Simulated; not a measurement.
# Al2Na6P4, a composed functional: a self-consistent calculation at fixed positions

Program: an electronic-structure code (development build), plane waves with its own PAW datasets. The cell is a crystal's, with a point defect. It was generated, and needn't be a real material. It carries a charge of -1 e.

## Input

Lengths are in Å, energies in eV and positions fractional. Keys for the starting density, mixing and convergence are left out.

```yaml
crystal:
  lattice:
    - [-0.02313, -0.070901, 6.086407]
    - [6.853144, -0.050781, -0.02578]
    - [3.388676, 6.710493, -3.133061]
  atoms:
    - { symbol: Al, position: [0.254734, 0.507499, 0.012281] }
    - { symbol: Na, position: [0.726715, 0.493329, 0.00052] }
    - { symbol: Al, position: [0.20777, 0.041157, 0.948217] }
    - { symbol: Na, position: [0.737928, 0.001972, 0.013058] }
    - { symbol: P, position: [0.122146, 0.102821, 0.21853] }
    - { symbol: P, position: [0.921789, 0.897533, 0.817808] }
    - { symbol: P, position: [0.392176, 0.300115, 0.792685] }
    - { symbol: P, position: [0.573994, 0.707481, 0.217638] }
    - { symbol: Na, position: [0.298135, 0.019514, 0.590975] }
    - { symbol: Na, position: [0.678161, 0.982617, 0.397635] }
    - { symbol: Na, position: [0.209411, 0.619426, 0.400195] }
    - { symbol: Na, position: [0.734316, 0.410306, 0.57909] }
kpoints:
  mp_grid: { grid: [4, 3, 3], shift: [0.5, 0.5, 0.5] }
magnetization:
  spin_polarized: false
scf:
  occupations: { method: fermi_dirac }
  lower_state_search: "off"
hamiltonian:
  pseudopotentials: { kind: paw }
  xc:
    exchange: { pbe: { weight: 1.0, kappa: 1.075, mu: 0.2218 } }
    correlation: lda
total_charge: -1
basis:
  ecutwfc: 420
```

## Result

- Free energy: -13195.1089 eV per cell, -1099.5924 eV per atom (its zero depends on the PAW datasets)
- Energy extrapolated to zero smearing: -13195.0639 eV per cell
- Valence electrons: 81
- k-points at the start of the run: 18
- Spin: not polarised

Electrons near each atom are the smooth valence density's integral over a sphere (radii in Å: Al 1.40, Na 1.40, P 1.39). The spheres may overlap, only waves up to 11 Å⁻¹ are summed, and the values aren't ionic charges.

| Atom | Electrons |
|---|---|
| Al 1 | 1.79 |
| Na 2 | 8.33 |
| Al 3 | 2.44 |
| Na 4 | 8.73 |
| P 5 | 4.50 |
| P 6 | 4.70 |
| P 7 | 4.64 |
| P 8 | 4.54 |
| Na 9 | 8.33 |
| Na 10 | 8.29 |
| Na 11 | 8.29 |
| Na 12 | 8.33 |

Long-wave Fourier components of the smooth valence density, as the integral over the cell of the density times exp(-iG·r), in electrons:

| h k l | d, Å | Re | Im |
|---|---|---|---|
| 0 0 1 | 6.699 | -2.10 | -2.02 |
| 0 1 0 | 6.138 | 7.58 | 0.26 |
| 0 1 1 | 6.064 | 8.49 | -1.59 |
| 1 0 -1 | 5.589 | 1.96 | 11.9 |
| 1 0 0 | 5.492 | -6.24 | 10.4 |
| 1 -1 -1 | 4.568 | -4.03 | -0.21 |
| 1 1 0 | 4.532 | 2.24 | 0.00 |
| 1 1 -1 | 3.802 | -3.77 | 0.26 |
| 1 -1 -2 | 3.787 | 5.64 | -0.79 |
| 0 1 -1 | 3.767 | -9.17 | -0.25 |
| 1 -1 0 | 3.761 | -2.41 | -2.91 |
| 0 1 2 | 3.716 | -11.3 | -0.26 |
| 1 1 1 | 3.707 | 4.28 | 2.39 |
| 1 0 -2 | 3.641 | -3.83 | 12.2 |

This state isn't known to be the ground state.
